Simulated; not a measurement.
# MoCl6K2, PBE: a self-consistent calculation at fixed positions

Program: an electronic-structure code (development build), plane waves with its own PAW datasets. The cell is strained, with displaced atoms. It was generated, and needn't be a real material.

## Input

Lengths are in Å, energies in eV and positions fractional. Keys for the starting density, mixing and convergence are left out.

```yaml
crystal:
  lattice:
    - [0.000164, 4.899745, 4.899895]
    - [4.89974, 6.3e-05, 4.899996]
    - [4.89976, 4.899867, 4.3e-05]
  atoms:
    - { symbol: Mo, position: [0.011094, 0.986222, 0.985094] }
    - { symbol: Cl, position: [0.789356, 0.211703, 0.225483] }
    - { symbol: Cl, position: [0.224573, 0.769783, 0.245616] }
    - { symbol: Cl, position: [0.227804, 0.772265, 0.778168] }
    - { symbol: Cl, position: [0.774396, 0.227294, 0.778379] }
    - { symbol: Cl, position: [0.23438, 0.250981, 0.769541] }
    - { symbol: Cl, position: [0.800849, 0.749801, 0.239152] }
    - { symbol: K, position: [0.273471, 0.252673, 0.25249] }
    - { symbol: K, position: [0.746495, 0.73842, 0.767263] }
kpoints:
  mp_grid: { grid: [3, 3, 3], shift: [0.0, 0.0, 0.0] }
magnetization:
  spin_polarized: false
scf:
  occupations: { method: gaussian, width: 0.0362 }
  lower_state_search: "off"
hamiltonian:
  pseudopotentials: { kind: paw }
  xc: pbe
basis:
  ecutwfc: 420
```

## Result

- Free energy: -14519.0496 eV per cell, -1613.2277 eV per atom (its zero depends on the PAW datasets)
- Energy extrapolated to zero smearing: -14519.0446 eV per cell
- Valence electrons: 74
- k-points at the start of the run: 14
- Spin: not polarised

Electrons near each atom are the smooth valence density's integral over a sphere (radii in Å: Mo 1.40, Cl 1.28, K 1.40). The spheres may overlap, only waves up to 11 Å⁻¹ are summed, and the values aren't ionic charges.

| Atom | Electrons |
|---|---|
| Mo 1 | 13.41 |
| Cl 2 | 6.33 |
| Cl 3 | 6.30 |
| Cl 4 | 6.48 |
| Cl 5 | 6.37 |
| Cl 6 | 6.26 |
| Cl 7 | 6.36 |
| K 8 | 7.79 |
| K 9 | 7.79 |

Long-wave Fourier components of the smooth valence density, as its integral over the cell times exp(-iG·r), in electrons:

| h k l | d, Å | Re | Im |
|---|---|---|---|
| 1 1 1 | 5.658 | 17.2 | 0.65 |
| 0 0 1 | 5.658 | 16.3 | 0.77 |
| 0 1 0 | 5.658 | 14.4 | 1.00 |
| 1 0 0 | 5.658 | 16.6 | -1.10 |
| 1 1 0 | 4.900 | 8.34 | 1.97 |
| 1 0 1 | 4.900 | 8.28 | 0.54 |
| 0 1 1 | 4.900 | 8.52 | 0.98 |
| 0 1 -1 | 3.465 | 11.7 | 0.57 |
| 1 2 1 | 3.465 | 11.9 | 1.43 |
| 2 1 1 | 3.465 | 12.2 | 0.50 |
| 1 1 2 | 3.465 | 11.9 | -0.04 |
| 1 0 -1 | 3.465 | 12.3 | 0.22 |
| 1 -1 0 | 3.465 | 12.2 | -2.41 |
| 2 2 1 | 2.955 | 5.43 | 1.76 |

This state isn't known to be the ground state.
